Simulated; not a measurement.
# Mg2Si2Rh6, r2SCAN0: a self-consistent calculation at fixed positions

Program: an electronic-structure code (development build), plane waves with its own PAW datasets. The cell is a known structure type with other elements put in, at an estimated volume. It was generated, and needn't be a real material.

## Input

Lengths are in Å, energies in eV and positions fractional. Keys for the starting density, mixing and convergence are left out.

```yaml
crystal:
  lattice:
    - [2.739017, 4.744116, 0.0]
    - [-2.739017, 4.744116, 0.0]
    - [-2.739017, 1.581368, 5.082506]
  atoms:
    - { symbol: Mg, position: [0.359, 0.282, 0.077] }
    - { symbol: Mg, position: [0.641, 0.718, 0.923] }
    - { symbol: Si, position: [0.15363, 0.69274, 0.46089] }
    - { symbol: Si, position: [0.84637, 0.30726, 0.53911] }
    - { symbol: Rh, position: [0.5606, 0.2231, 0.7308] }
    - { symbol: Rh, position: [0.2163, 0.8298, 0.7308] }
    - { symbol: Rh, position: [0.9539, 0.4855, 0.7308] }
    - { symbol: Rh, position: [0.4394, 0.7769, 0.2692] }
    - { symbol: Rh, position: [0.7837, 0.1702, 0.2692] }
    - { symbol: Rh, position: [0.0461, 0.5145, 0.2692] }
kpoints:
  mp_grid: { grid: [3, 3, 2], shift: [0, 0, 0] }
magnetization:
  spin_polarized: false
scf:
  occupations: { method: cold, width: 0.0454 }
hamiltonian:
  pseudopotentials: { kind: paw }
  xc: r2scan0
basis:
  ecutwfc: 500
```

## Result

The hybrid ran on the mesh above. Its free energy and density were then corrected to a 4×5×4 mesh, by adding the change that an r2SCAN run showed between the two meshes.

- Free energy: -43609.2451 eV per cell, -4360.9245 eV per atom (its zero depends on the PAW datasets)
- Valence electrons: 130
- k-points at the start of the run: 10
- Spin: not polarised

Electrons near each atom are the smooth valence density's integral over a sphere (radii in Å: Mg 1.40, Si 1.40, Rh 1.40). The spheres may overlap, only waves up to 11 Å⁻¹ are summed, and the values aren't ionic charges.

| Atom | Electrons |
|---|---|
| Mg 1 | 10.30 |
| Mg 2 | 10.30 |
| Si 3 | 6.33 |
| Si 4 | 6.33 |
| Rh 5 | 16.91 |
| Rh 6 | 16.91 |
| Rh 7 | 16.90 |
| Rh 8 | 16.91 |
| Rh 9 | 16.91 |
| Rh 10 | 16.90 |

Long-wave Fourier components of the smooth valence density, as its integral over the cell times exp(-iG·r), in electrons:

| h k l | d, Å | Re | Im |
|---|---|---|---|
| 0 0 1 | 5.082 | -0.20 | 0.00 |
| 0 1 1 | 4.530 | -1.26 | 0.00 |
| 1 0 0 | 4.530 | -1.26 | 0.00 |
| 1 1 0 | 4.530 | -1.26 | 0.00 |
| 0 1 0 | 4.028 | -13.7 | 0.00 |
| 1 0 -1 | 4.028 | -13.7 | 0.00 |
| 1 1 1 | 4.028 | -13.7 | 0.00 |
| 0 1 2 | 2.971 | -8.46 | 0.00 |
| 1 0 1 | 2.971 | -8.45 | 0.00 |
| 1 1 -1 | 2.971 | -8.45 | 0.00 |
| 1 2 1 | 2.739 | -12.9 | 0.00 |
| 1 -1 -1 | 2.739 | -12.9 | 0.00 |
| 2 1 0 | 2.739 | -12.9 | 0.00 |
| 1 1 2 | 2.565 | 0.87 | 0.00 |

This state isn't known to be the ground state.
